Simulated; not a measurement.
# Cd2In4Se8, r2SCAN: a self-consistent calculation at fixed positions

Program: an electronic-structure code (development build), plane waves with its own PAW datasets. The cell is a known structure type with other elements put in, at an estimated volume, with no exact symmetry. It was generated, and needn't be a real material.

## Input

Lengths are in Å, energies in eV and positions fractional. Keys for the starting density, mixing and convergence are left out.

```yaml
crystal:
  lattice:
    - [0.03346541, 5.80962916, 5.84435084]
    - [5.6540666, 0.17030574, 5.70751051]
    - [5.8041501, 5.82287233, 0.02022224]
  atoms:
    - { symbol: Cd, position: [0.965404, 0.007881, 0.015627] }
    - { symbol: Cd, position: [0.244385, 0.232578, 0.280954] }
    - { symbol: In, position: [0.616669, 0.627435, 0.617823] }
    - { symbol: In, position: [0.114285, 0.63379, 0.612296] }
    - { symbol: In, position: [0.624096, 0.616437, 0.121103] }
    - { symbol: In, position: [0.621098, 0.107792, 0.638512] }
    - { symbol: Se, position: [0.386383, 0.364888, 0.3974] }
    - { symbol: Se, position: [0.413876, 0.871348, 0.881145] }
    - { symbol: Se, position: [0.364943, 0.408095, 0.846868] }
    - { symbol: Se, position: [0.833767, 0.41048, 0.873064] }
    - { symbol: Se, position: [0.831525, 0.390432, 0.392398] }
    - { symbol: Se, position: [0.844204, 0.867907, 0.876871] }
    - { symbol: Se, position: [0.364786, 0.831643, 0.404927] }
    - { symbol: Se, position: [0.864727, 0.875676, 0.420507] }
kpoints:
  mp_grid: { grid: [3, 3, 3], shift: [0.0, 0.5, 0.0] }
magnetization:
  spin_polarized: false
scf:
  occupations: { method: fermi_dirac }
  lower_state_search: "off"
hamiltonian:
  pseudopotentials: { kind: paw }
  xc: r2scan
basis:
  ecutwfc: 500
```

## Result

- Free energy: -82817.5949 eV per cell, -5915.5425 eV per atom (its zero depends on the PAW datasets)
- Energy extrapolated to zero smearing: -82817.5945 eV per cell
- Valence electrons: 220
- k-points at the start of the run: 14
- Spin: not polarised

Electrons near each atom are the smooth valence density's integral over a sphere (radii in Å: Cd 1.40, In 1.40, Se 1.40). The spheres may overlap, only waves up to 11 Å⁻¹ are summed, and the values aren't ionic charges.

| Atom | Electrons |
|---|---|
| Cd 1 | 18.62 |
| Cd 2 | 18.64 |
| In 3 | 11.34 |
| In 4 | 11.38 |
| In 5 | 11.39 |
| In 6 | 11.44 |
| Se 7 | 15.09 |
| Se 8 | 15.10 |
| Se 9 | 15.01 |
| Se 10 | 15.12 |
| Se 11 | 15.07 |
| Se 12 | 15.09 |
| Se 13 | 15.15 |
| Se 14 | 15.17 |

Long-wave Fourier components of the smooth valence density, as the integral over the cell of the density times exp(-iG·r), in electrons:

| h k l | d, Å | Re | Im |
|---|---|---|---|
| 1 1 1 | 6.709 | -7.14 | -8.22 |
| 0 0 1 | 6.678 | -9.69 | 5.78 |
| 1 0 0 | 6.656 | -8.42 | 11.0 |
| 0 1 0 | 6.448 | -2.96 | 6.30 |
| 1 1 0 | 5.763 | 1.95 | 1.15 |
| 1 0 1 | 5.727 | -4.45 | 5.10 |
| 0 1 1 | 5.709 | -3.17 | -0.48 |
| 2 1 1 | 4.120 | 33.8 | 8.30 |
| 1 1 2 | 4.111 | 33.2 | -4.73 |
| 1 0 -1 | 4.099 | 31.2 | 14.6 |
| 1 2 1 | 4.014 | 32.1 | -13.1 |
| 0 1 -1 | 4.007 | 33.4 | 4.40 |
| 1 -1 0 | 3.979 | 32.9 | 2.73 |
| 2 1 0 | 3.507 | 24.3 | 32.0 |

This state isn't known to be the ground state.
